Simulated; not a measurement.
# N2O4Na2AuSm, r2SCAN: a self-consistent calculation at fixed positions

Program: an electronic-structure code (development build), plane waves with its own PAW datasets. The cell is a stack of two films. It was generated, and needn't be a real material.

## Input

Lengths are in Å, energies in eV and positions fractional. Keys for the starting density, mixing and convergence are left out.

```yaml
crystal:
  lattice:
    - [4.00812, -0.110252, -0.039895]
    - [-0.409239, 4.005588, -0.101479]
    - [-0.109064, -0.287054, 11.363123]
  atoms:
    - { symbol: "N", position: [0.544936, 0.932831, 0.167138] }
    - { symbol: "N", position: [0.844177, 0.644296, 0.492069] }
    - { symbol: O, position: [0.30339, 0.950612, 0.230397] }
    - { symbol: O, position: [0.60493, 0.658192, 0.55324] }
    - { symbol: O, position: [0.574808, 0.690926, 0.101286] }
    - { symbol: O, position: [0.867248, 0.360433, 0.43425] }
    - { symbol: Na, position: [0.007547, 0.410912, 0.164581] }
    - { symbol: Na, position: [0.32617, 0.071914, 0.499884] }
    - { symbol: Au, position: [0.105658, 0.095086, 0.75594] }
    - { symbol: Sm, position: [0.606691, 0.606764, 0.895791] }
kpoints:
  mp_grid: { grid: [5, 5, 2], shift: [0.5, 0.0, 0.0] }
magnetization:
  spin_polarized: false
scf:
  occupations: { method: fermi_dirac }
  lower_state_search: standard
hamiltonian:
  pseudopotentials: { kind: paw }
  xc: r2scan
basis:
  ecutwfc: 500
```

## Result

- Free energy: -27434.0556 eV per cell, -2743.4056 eV per atom (its zero depends on the PAW datasets)
- Energy extrapolated to zero smearing: -27433.9717 eV per cell
- Valence electrons: 87
- k-points at the start of the run: 26
- Spin: not polarised

Electrons near each atom are the smooth valence density's integral over a sphere (radii in Å: N 1.02, O 0.95, Na 1.40, Au 1.40, Sm 1.40). The spheres may overlap, only waves up to 11 Å⁻¹ are summed, and the values aren't ionic charges.

| Atom | Electrons |
|---|---|
| N 1 | 6.29 |
| N 2 | 6.05 |
| O 3 | 6.04 |
| O 4 | 6.09 |
| O 5 | 6.13 |
| O 6 | 5.89 |
| Na 7 | 8.32 |
| Na 8 | 8.37 |
| Au 9 | 17.79 |
| Sm 10 | 13.67 |

Long-wave Fourier components of the smooth valence density, as its integral over the cell times exp(-iG·r), in electrons:

| h k l | d, Å | Re | Im |
|---|---|---|---|
| 0 0 1 | 11.350 | 0.42 | 5.87 |
| 0 0 2 | 5.675 | -2.49 | -2.46 |
| 0 1 0 | 3.989 | 2.04 | 2.48 |
| 1 0 0 | 3.975 | -1.34 | -0.46 |
| 0 1 -1 | 3.826 | -10.6 | 1.64 |
| 0 0 3 | 3.783 | -35.3 | -5.50 |
| 1 0 -1 | 3.782 | -8.64 | -0.57 |
| 1 0 1 | 3.722 | -3.29 | 7.84 |
| 0 1 1 | 3.703 | -4.08 | 13.0 |
| 0 1 -2 | 3.346 | -18.1 | 14.3 |
| 1 0 -2 | 3.296 | -10.9 | 15.4 |
| 1 0 2 | 3.218 | -19.5 | 14.4 |
| 0 1 2 | 3.186 | -13.2 | 5.81 |
| 1 -1 0 | 3.018 | 13.8 | -3.49 |

This state isn't known to be the ground state.
